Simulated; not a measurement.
# K2Er2S4P, LDA: a self-consistent calculation at fixed positions

Program: an electronic-structure code (development build), plane waves with its own PAW datasets. The cell is a crystal's, with a point defect. It was generated, and needn't be a real material.

## Input

Lengths are in Å, energies in eV and positions fractional. Keys for the starting density, mixing and convergence are left out.

```yaml
crystal:
  lattice:
    - [6.156868, 3.560375, -0.004685]
    - [-2.061724, 3.576715, 0.016908]
    - [-2.076711, 1.219215, 7.542343]
  atoms:
    - { symbol: K, position: [0.004382, 0.010399, 0.996976] }
    - { symbol: K, position: [0.50973, 0.510172, 0.013492] }
    - { symbol: Er, position: [0.258769, 0.260163, 0.493421] }
    - { symbol: Er, position: [0.756231, 0.741797, 0.519829] }
    - { symbol: S, position: [0.124114, 0.630978, 0.690093] }
    - { symbol: S, position: [0.630553, 0.153337, 0.700854] }
    - { symbol: S, position: [0.358139, 0.875882, 0.282362] }
    - { symbol: S, position: [0.87773, 0.371178, 0.285803] }
    - { symbol: P, position: [0.228695, 0.432847, 0.175085] }
kpoints:
  mp_grid: { grid: [3, 5, 3], shift: [0.0, 0.0, 0.0] }
magnetization:
  spin_polarized: false
scf:
  occupations: { method: methfessel_paxton, width: 0.2603 }
  lower_state_search: "off"
hamiltonian:
  pseudopotentials: { kind: paw }
  xc: lda
total_charge: -2
basis:
  ecutwfc: 420
```

## Result

- Free energy: -30914.7333 eV per cell, -3434.9704 eV per atom (its zero depends on the PAW datasets)
- Energy extrapolated to zero smearing: -30914.6596 eV per cell
- Valence electrons: 93
- k-points at the start of the run: 23
- Spin: not polarised

Electrons near each atom are the smooth valence density's integral over a sphere (radii in Å: K 1.40, Er 1.40, S 1.32, P 1.39). The spheres may overlap, only waves up to 11 Å⁻¹ are summed, and the values aren't ionic charges.

| Atom | Electrons |
|---|---|
| K 1 | 7.98 |
| K 2 | 8.03 |
| Er 3 | 20.34 |
| Er 4 | 20.13 |
| S 5 | 5.39 |
| S 6 | 5.40 |
| S 7 | 5.48 |
| S 8 | 5.34 |
| P 9 | 4.92 |

Long-wave Fourier components of the smooth valence density, as its integral over the cell times exp(-iG·r), in electrons:

| h k l | d, Å | Re | Im |
|---|---|---|---|
| 0 0 1 | 7.533 | -28.4 | -3.02 |
| 1 0 0 | 7.024 | 0.97 | -4.19 |
| 1 0 -1 | 5.593 | 7.15 | -1.24 |
| 1 0 1 | 4.777 | -6.33 | -0.99 |
| 0 1 1 | 3.990 | -2.57 | 2.25 |
| 0 1 0 | 3.973 | -5.17 | -1.76 |
| 0 0 2 | 3.767 | 30.5 | -7.27 |
| 1 0 -2 | 3.560 | -3.71 | 0.48 |
| 1 -1 -1 | 3.529 | -19.0 | 2.49 |
| 1 1 0 | 3.525 | -20.6 | 2.70 |
| 2 0 0 | 3.512 | -23.7 | 1.16 |
| 1 1 1 | 3.413 | 31.0 | -2.92 |
| 1 -1 0 | 3.395 | 30.4 | 0.40 |
| 2 0 -1 | 3.393 | 29.7 | -4.10 |

This state isn't known to be the ground state.
